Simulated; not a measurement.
# Sr3Cr2O8, PBE: a self-consistent calculation at fixed positions

Program: an electronic-structure code (development build), plane waves with its own PAW datasets. The cell matches entry 2002131 of the Crystallography Open Database, at 1.040 times its volume per atom.

## Input

Lengths are in Å, energies in eV and positions fractional. Keys for the starting density, mixing and convergence are left out.

```yaml
crystal:
  lattice:
    - [2.81737628, 1.62661184, 6.82849546]
    - [-2.81737628, 1.62661184, 6.82849546]
    - [0.0, -3.25322368, 6.82849546]
  atoms:
    - { symbol: Sr, position: [0.0, 0.0, 0.0] }
    - { symbol: Sr, position: [0.203, 0.203, 0.203] }
    - { symbol: Sr, position: [0.797, 0.797, 0.797] }
    - { symbol: Cr, position: [0.405, 0.405, 0.405], spin: 3.0 }
    - { symbol: Cr, position: [0.595, 0.595, 0.595], spin: 3.0 }
    - { symbol: O, position: [0.323, 0.323, 0.323] }
    - { symbol: O, position: [0.677, 0.677, 0.677] }
    - { symbol: O, position: [0.733, 0.225, 0.733] }
    - { symbol: O, position: [0.733, 0.733, 0.225] }
    - { symbol: O, position: [0.225, 0.733, 0.733] }
    - { symbol: O, position: [0.267, 0.775, 0.267] }
    - { symbol: O, position: [0.775, 0.267, 0.267] }
    - { symbol: O, position: [0.267, 0.267, 0.775] }
kpoints:
  mp_grid: { grid: [4, 4, 4], shift: [0.0, 0.0, 0.0] }
magnetization:
  spin_polarized: true
scf:
  occupations: { method: fermi_dirac, width: 0.0121 }
hamiltonian:
  pseudopotentials: { kind: paw }
  xc: pbe
basis:
  ecutwfc: 420
```

## Result

- Free energy: -21940.1132 eV per cell, -1687.7010 eV per atom (its zero depends on the PAW datasets)
- Energy extrapolated to zero smearing: -21940.1101 eV per cell
- Valence electrons: 106
- k-points at the start of the run: 13
- Spin: collinear
- Total spin moment of the cell: about 2.0 μB

Electrons near each atom are the smooth valence density's integral over a sphere (radii in Å: Sr 1.40, Cr 1.40, O 0.95). The spheres may overlap, only waves up to 11 Å⁻¹ are summed, and the values aren't ionic charges. The spin moments are the program's own, from other spheres that don't overlap.

| Atom | Electrons | Spin moment, μB |
|---|---|---|
| Sr 1 | 7.99 | 0.00 |
| Sr 2 | 8.03 | 0.00 |
| Sr 3 | 8.03 | 0.00 |
| Cr 4 | 15.50 | 0.75 |
| Cr 5 | 15.50 | 0.75 |
| O 6 | 5.69 | 0.00 |
| O 7 | 5.69 | 0.00 |
| O 8 | 5.65 | 0.00 |
| O 9 | 5.65 | 0.00 |
| O 10 | 5.65 | 0.00 |
| O 11 | 5.65 | 0.00 |
| O 12 | 5.65 | 0.00 |
| O 13 | 5.65 | 0.00 |

Long-wave Fourier components of the smooth valence density, as its integral over the cell times exp(-iG·r), in electrons:

| h k l | d, Å | Re | Im |
|---|---|---|---|
| 1 1 1 | 6.829 | -0.31 | 0.00 |
| 0 0 1 | 4.747 | -13.4 | 0.00 |
| 0 1 0 | 4.747 | -13.4 | 0.00 |
| 1 0 0 | 4.747 | -13.4 | 0.00 |
| 0 1 1 | 4.405 | 7.58 | 0.00 |
| 1 0 1 | 4.405 | 7.58 | 0.00 |
| 1 1 0 | 4.405 | 7.58 | 0.00 |
| 1 2 1 | 3.533 | -16.6 | 0.00 |
| 2 1 1 | 3.533 | -16.6 | 0.00 |
| 1 1 2 | 3.533 | -16.6 | 0.00 |
| 2 2 2 | 3.414 | -23.1 | 0.00 |
| 1 2 2 | 3.138 | 20.4 | 0.00 |
| 2 1 2 | 3.138 | 20.4 | 0.00 |
| 2 2 1 | 3.138 | 20.4 | 0.00 |

This state isn't known to be the ground state.
